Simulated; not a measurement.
# Mg2Pb2Li4, PBE: a self-consistent calculation at fixed positions

Program: an electronic-structure code (development build), plane waves with its own PAW datasets. The cell is strained, with displaced atoms. It was generated, and needn't be a real material.

## Input

Lengths are in Å, energies in eV and positions fractional. Keys for the starting density, mixing and convergence are left out.

```yaml
crystal:
  lattice:
    - [-3.42838, 6.876783, 3.417873]
    - [3.432671, 0.000882, 3.420401]
    - [3.432152, 3.439577, 0.001401]
  atoms:
    - { symbol: Mg, position: [0.016644, 0.01004, 0.009456] }
    - { symbol: Mg, position: [0.486253, 0.454188, 0.023484] }
    - { symbol: Pb, position: [0.263653, 0.760516, 0.502564] }
    - { symbol: Pb, position: [0.74774, 0.234454, 0.497718] }
    - { symbol: Li, position: [0.106959, 0.338248, 0.28504] }
    - { symbol: Li, position: [0.624185, 0.912827, 0.258193] }
    - { symbol: Li, position: [0.362356, 0.098585, 0.768258] }
    - { symbol: Li, position: [0.866922, 0.655009, 0.727654] }
kpoints:
  mp_grid: { grid: [3, 4, 5], shift: [0.5, 0.0, 0.0] }
magnetization:
  spin_polarized: false
scf:
  occupations: { method: fermi_dirac }
  lower_state_search: "off"
hamiltonian:
  pseudopotentials: { kind: paw }
  xc: pbe
basis:
  ecutwfc: 420
```

## Result

- Free energy: -28480.9215 eV per cell, -3560.1152 eV per atom (its zero depends on the PAW datasets)
- Energy extrapolated to zero smearing: -28480.8840 eV per cell
- Valence electrons: 60
- k-points at the start of the run: 31
- Spin: not polarised

Electrons near each atom are the smooth valence density's integral over a sphere (radii in Å: Mg 1.40, Pb 1.40, Li 1.40). The spheres may overlap, only waves up to 11 Å⁻¹ are summed, and the values aren't ionic charges.

| Atom | Electrons |
|---|---|
| Mg 1 | 8.81 |
| Mg 2 | 8.81 |
| Pb 3 | 12.13 |
| Pb 4 | 12.11 |
| Li 5 | 2.70 |
| Li 6 | 2.73 |
| Li 7 | 2.74 |
| Li 8 | 2.67 |

Long-wave Fourier components of the smooth valence density, as the integral over the cell of the density times exp(-iG·r), in electrons:

| h k l | d, Å | Re | Im |
|---|---|---|---|
| 1 0 0 | 7.917 | -1.03 | -1.55 |
| 1 0 1 | 4.144 | 0.79 | -1.15 |
| 0 1 1 | 4.139 | -2.58 | -2.38 |
| 0 1 0 | 4.128 | 3.22 | -2.94 |
| 1 1 1 | 3.962 | -2.95 | 0.31 |
| 1 -1 0 | 3.961 | -3.45 | -0.95 |
| 0 0 1 | 3.960 | -4.14 | -1.60 |
| 2 0 0 | 3.959 | -3.56 | 1.08 |
| 2 0 1 | 3.439 | 23.7 | -3.55 |
| 1 -1 -1 | 3.431 | 24.1 | -2.18 |
| 1 1 0 | 3.419 | 23.5 | 0.72 |
| 2 -1 0 | 3.151 | 0.99 | -0.08 |
| 2 1 1 | 3.147 | 2.17 | -4.27 |
| 1 0 -1 | 3.143 | -0.08 | -2.12 |

This state isn't known to be the ground state.
